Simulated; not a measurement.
# Sn2N4S4C4, PBE: a self-consistent calculation at fixed positions

Program: an electronic-structure code (development build), plane waves with its own PAW datasets. The cell is a slab in vacuum. It was generated, and needn't be a real material.

## Input

Lengths are in Å, energies in eV and positions fractional. Keys for the starting density, mixing and convergence are left out.

```yaml
crystal:
  lattice:
    - [4.976768, 0.0, 0.0]
    - [1.549645, 10.087215, 0.0]
    - [0.0, 0.0, 16.759218]
  atoms:
    - { symbol: Sn, position: [0.09715, 0.359462, 0.27203] }
    - { symbol: Sn, position: [0.782912, 0.799768, 0.155619] }
    - { symbol: "N", position: [0.036398, 0.96031, 0.13915] }
    - { symbol: "N", position: [0.833362, 0.192188, 0.287468] }
    - { symbol: "N", position: [0.849893, 0.35445, 0.02186] }
    - { symbol: "N", position: [0.099219, 0.679639, 0.08467] }
    - { symbol: S, position: [0.673716, 0.458519, 0.174148] }
    - { symbol: S, position: [0.178248, 0.689562, 0.260315] }
    - { symbol: C, position: [0.764585, 0.39613, 0.084995] }
    - { symbol: C, position: [0.207809, 0.627563, 0.02198] }
    - { symbol: C, position: [0.155298, 0.048621, 0.13314] }
    - { symbol: C, position: [0.683992, 0.100644, 0.301945] }
    - { symbol: S, position: [0.333781, 0.1727, 0.117389] }
    - { symbol: S, position: [0.530802, 0.988314, 0.30963] }
kpoints:
  mp_grid: { grid: [4, 2, 1], shift: [0.0, 0.5, 0.0] }
magnetization:
  spin_polarized: false
scf:
  occupations: { method: fermi_dirac }
  lower_state_search: "off"
hamiltonian:
  pseudopotentials: { kind: paw }
  xc: pbe
basis:
  ecutwfc: 420
```

## Result

- Free energy: -18187.6891 eV per cell, -1299.1206 eV per atom (its zero depends on the PAW datasets)
- Energy extrapolated to zero smearing: -18187.5102 eV per cell
- Valence electrons: 88
- k-points at the start of the run: 4
- Spin: not polarised

Electrons near each atom are the smooth valence density's integral over a sphere (radii in Å: Sn 1.40, N 1.02, S 1.32, C 1.06). The spheres may overlap, only waves up to 11 Å⁻¹ are summed, and the values aren't ionic charges.

| Atom | Electrons |
|---|---|
| Sn 1 | 11.89 |
| Sn 2 | 12.05 |
| N 3 | 5.38 |
| N 4 | 5.04 |
| N 5 | 5.11 |
| N 6 | 5.14 |
| S 7 | 5.56 |
| S 8 | 4.94 |
| C 9 | 4.75 |
| C 10 | 4.03 |
| C 11 | 4.84 |
| C 12 | 4.69 |
| S 13 | 5.46 |
| S 14 | 5.90 |

Long-wave Fourier components of the smooth valence density, as its integral over the cell times exp(-iG·r), in electrons:

| h k l | d, Å | Re | Im |
|---|---|---|---|
| 0 0 1 | 16.759 | 30.2 | -66.0 |
| 0 1 0 | 10.087 | -1.22 | -4.11 |
| 0 1 1 | 8.643 | -9.09 | 3.09 |
| 0 1 -1 | 8.643 | -0.89 | 8.59 |
| 0 0 2 | 8.380 | -25.0 | -27.2 |
| 0 1 2 | 6.446 | 6.45 | 4.86 |
| 0 1 -2 | 6.446 | -16.7 | 5.69 |
| 0 0 3 | 5.586 | -2.82 | 2.16 |
| 0 2 0 | 5.044 | -7.71 | 8.12 |
| 1 0 0 | 4.919 | 18.7 | 5.40 |
| 0 1 3 | 4.887 | 1.62 | -18.5 |
| 0 1 -3 | 4.887 | -15.3 | -10.5 |
| 0 2 1 | 4.830 | 3.02 | 8.34 |
| 0 2 -1 | 4.830 | -11.6 | -2.68 |

This state isn't known to be the ground state.
